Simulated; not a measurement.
# Al4C3, r2SCAN: a self-consistent calculation at fixed positions

Program: an electronic-structure code (development build), plane waves with its own PAW datasets. The cell is strained, with displaced atoms. It was generated, and needn't be a real material.

## Input

Lengths are in Å, energies in eV and positions fractional. Keys for the starting density, mixing and convergence are left out.

```yaml
crystal:
  lattice:
    - [3.305328, -0.004317, 0.014853]
    - [-1.656403, 2.935644, -0.01462]
    - [-1.61676, 0.95921, 8.337299]
  atoms:
    - { symbol: Al, position: [0.132491, 0.889764, 0.378361] }
    - { symbol: Al, position: [0.883962, 0.118399, 0.61414] }
    - { symbol: C, position: [0.208684, 0.776629, 0.648354] }
    - { symbol: C, position: [0.791006, 0.238758, 0.351192] }
    - { symbol: Al, position: [0.276178, 0.694733, 0.876775] }
    - { symbol: Al, position: [0.695512, 0.291105, 0.116496] }
    - { symbol: C, position: [0.014279, 0.011144, 0.00256] }
kpoints:
  mp_grid: { grid: [6, 6, 2], shift: [0.5, 0.0, 0.5] }
magnetization:
  spin_polarized: false
scf:
  occupations: { method: fermi_dirac }
  lower_state_search: "off"
hamiltonian:
  pseudopotentials: { kind: paw }
  xc: r2scan
basis:
  ecutwfc: 500
```

## Result

- Free energy: -2917.9840 eV per cell, -416.8549 eV per atom (its zero depends on the PAW datasets)
- Energy extrapolated to zero smearing: -2917.9840 eV per cell
- Valence electrons: 24
- k-points at the start of the run: 36
- Spin: not polarised

Electrons near each atom are the smooth valence density's integral over a sphere (radii in Å: Al 1.40, C 1.06). The spheres may overlap, only waves up to 11 Å⁻¹ are summed, and the values aren't ionic charges.

| Atom | Electrons |
|---|---|
| Al 1 | 3.03 |
| Al 2 | 3.04 |
| C 3 | 4.17 |
| C 4 | 4.17 |
| Al 5 | 2.62 |
| Al 6 | 2.65 |
| C 7 | 3.89 |

Long-wave Fourier components of the smooth valence density, as its integral over the cell times exp(-iG·r), in electrons:

| h k l | d, Å | Re | Im |
|---|---|---|---|
| 0 0 1 | 8.347 | -0.89 | -0.08 |
| 0 0 2 | 4.173 | 1.56 | -0.10 |
| 0 1 0 | 2.915 | 3.48 | -0.25 |
| 1 -1 -1 | 2.861 | 3.94 | 0.02 |
| 1 0 0 | 2.860 | 4.02 | -0.27 |
| 0 1 1 | 2.853 | -2.67 | -0.06 |
| 1 -1 0 | 2.816 | -2.71 | -0.32 |
| 1 0 -1 | 2.800 | -2.77 | -0.24 |
| 0 0 3 | 2.782 | 6.97 | -0.11 |
| 0 1 -1 | 2.661 | 5.19 | -0.27 |
| 1 0 1 | 2.619 | 4.64 | -0.19 |
| 1 -1 -2 | 2.608 | 4.64 | 0.19 |
| 0 1 2 | 2.526 | 5.27 | -0.43 |
| 1 -1 1 | 2.510 | 4.91 | 0.09 |

This state isn't known to be the ground state.
